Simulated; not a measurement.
# NaCoDy2F11, r2SCAN: a self-consistent calculation at fixed positions

Program: an electronic-structure code (development build), plane waves with its own PAW datasets. The cell is a known structure type with other elements put in, at an estimated volume. It was generated, and needn't be a real material.

## Input

Lengths are in Å, energies in eV and positions fractional. Keys for the starting density, mixing and convergence are left out.

```yaml
crystal:
  lattice:
    - [4.645955, 3.444495, 0.0]
    - [4.645955, -3.444495, 0.0]
    - [3.5143, 0.0, -7.123164]
  atoms:
    - { symbol: Na, position: [0.0, 0.0, 0.0] }
    - { symbol: Co, position: [0.0, 0.0, 0.5] }
    - { symbol: Dy, position: [0.5049, 0.5049, 0.76426] }
    - { symbol: Dy, position: [0.4951, 0.4951, 0.23574] }
    - { symbol: F, position: [0.5, 0.5, 0.5] }
    - { symbol: F, position: [0.3292, 0.6708, 0.0] }
    - { symbol: F, position: [0.6708, 0.3292, 0.0] }
    - { symbol: F, position: [0.2479, 0.2479, 0.3506] }
    - { symbol: F, position: [0.7521, 0.7521, 0.6494] }
    - { symbol: F, position: [0.2668, 0.2668, 0.8905] }
    - { symbol: F, position: [0.7332, 0.7332, 0.1095] }
    - { symbol: F, position: [0.222, 0.8088, 0.6876] }
    - { symbol: F, position: [0.1912, 0.778, 0.3124] }
    - { symbol: F, position: [0.778, 0.1912, 0.3124] }
    - { symbol: F, position: [0.8088, 0.222, 0.6876] }
kpoints:
  mp_grid: { grid: [4, 4, 3], shift: [0.0, 0.0, 0.0] }
magnetization:
  spin_polarized: false
scf:
  occupations: { method: tetrahedron }
hamiltonian:
  pseudopotentials: { kind: paw }
  xc: r2scan
basis:
  ecutwfc: 500
```

## Result

- Free energy: -36768.2231 eV per cell, -2451.2149 eV per atom (its zero depends on the PAW datasets)
- Valence electrons: 143
- k-points at the start of the run: 26 (the crystal's symmetry wasn't imposed)
- Spin: not polarised

Electrons near each atom are the smooth valence density's integral over a sphere (radii in Å: Na 1.40, Co 1.39, Dy 1.40, F 0.96). The spheres may overlap, only waves up to 11 Å⁻¹ are summed, and the values aren't ionic charges.

| Atom | Electrons |
|---|---|
| Na 1 | 8.32 |
| Co 2 | 15.96 |
| Dy 3 | 18.18 |
| Dy 4 | 18.18 |
| F 5 | 6.79 |
| F 6 | 6.78 |
| F 7 | 6.78 |
| F 8 | 6.72 |
| F 9 | 6.72 |
| F 10 | 6.74 |
| F 11 | 6.74 |
| F 12 | 6.71 |
| F 13 | 6.71 |
| F 14 | 6.71 |
| F 15 | 6.71 |

Long-wave Fourier components of the smooth valence density, as its integral over the cell times exp(-iG·r), in electrons:

| h k l | d, Å | Re | Im |
|---|---|---|---|
| 0 0 1 | 7.123 | -5.19 | 0.00 |
| 0 1 0 | 5.309 | -17.2 | 0.00 |
| 1 0 0 | 5.309 | -17.2 | 0.00 |
| 0 1 1 | 4.983 | -15.8 | 0.00 |
| 1 0 1 | 4.983 | -15.8 | 0.00 |
| 1 1 1 | 4.588 | -4.80 | 0.00 |
| 1 1 0 | 4.167 | 69.6 | 0.00 |
| 0 1 -1 | 3.777 | -9.76 | 0.00 |
| 1 0 -1 | 3.777 | -9.73 | 0.00 |
| 1 1 2 | 3.608 | -9.34 | 0.00 |
| 0 0 2 | 3.562 | -7.08 | 0.00 |
| 1 -1 0 | 3.445 | 50.0 | 0.00 |
| 0 1 2 | 3.440 | 52.4 | 0.00 |
| 1 0 2 | 3.440 | 52.4 | 0.00 |

This state isn't known to be the ground state.
